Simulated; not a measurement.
# NaS2InSe, r2SCAN: a self-consistent calculation at fixed positions

Program: an electronic-structure code (development build), plane waves with its own PAW datasets. The cell is a crystal's, with a point defect. It was generated, and needn't be a real material.

## Input

Lengths are in Å, energies in eV and positions fractional. Keys for the starting density, mixing and convergence are left out.

```yaml
crystal:
  lattice:
    - [4.025913, -0.003714, 0.013053]
    - [-2.016173, 3.483159, -0.010037]
    - [-1.991145, 1.155184, 7.053099]
  atoms:
    - { symbol: Na, position: [0.494184, 0.468123, 0.512256] }
    - { symbol: S, position: [0.374305, 0.820074, 0.80011] }
    - { symbol: S, position: [0.707361, 0.261166, 0.238544] }
    - { symbol: In, position: [0.961402, 0.990456, 0.995079] }
    - { symbol: Se, position: [0.048023, 0.897067, 0.315752] }
kpoints:
  mp_grid: { grid: [5, 5, 3], shift: [0.0, 0.0, 0.5] }
magnetization:
  spin_polarized: false
scf:
  occupations: { method: gaussian, width: 0.0174 }
  lower_state_search: "off"
hamiltonian:
  pseudopotentials: { kind: paw }
  xc: r2scan
basis:
  ecutwfc: 500
```

## Result

- Free energy: -14389.0264 eV per cell, -2877.8053 eV per atom (its zero depends on the PAW datasets)
- Energy extrapolated to zero smearing: -14389.0260 eV per cell
- Valence electrons: 50
- k-points at the start of the run: 38
- Spin: not polarised

Electrons near each atom are the smooth valence density's integral over a sphere (radii in Å: Na 1.40, S 1.32, In 1.40, Se 1.40). The spheres may overlap, only waves up to 11 Å⁻¹ are summed, and the values aren't ionic charges.

| Atom | Electrons |
|---|---|
| Na 1 | 8.43 |
| S 2 | 5.37 |
| S 3 | 5.54 |
| In 4 | 11.67 |
| Se 5 | 15.53 |

Long-wave Fourier components of the smooth valence density, as its integral over the cell times exp(-iG·r), in electrons:

| h k l | d, Å | Re | Im |
|---|---|---|---|
| 0 0 1 | 7.061 | -0.74 | -12.7 |
| 0 0 2 | 3.530 | 1.28 | 9.80 |
| 1 0 0 | 3.439 | 9.11 | -1.04 |
| 1 -1 -1 | 3.438 | 8.23 | 12.2 |
| 0 1 0 | 3.436 | 12.1 | 5.95 |
| 1 -1 0 | 3.320 | 15.8 | -9.02 |
| 0 1 1 | 3.305 | 12.3 | -7.48 |
| 1 0 -1 | 3.304 | 7.77 | 14.8 |
| 1 0 1 | 2.916 | 10.1 | -7.79 |
| 0 1 -1 | 2.912 | 9.25 | 6.54 |
| 1 -1 -2 | 2.904 | 8.04 | 3.26 |
| 1 -1 1 | 2.701 | -11.6 | 1.09 |
| 0 1 2 | 2.687 | -11.5 | 3.41 |
| 1 0 -2 | 2.684 | -7.64 | -4.96 |

This state isn't known to be the ground state.
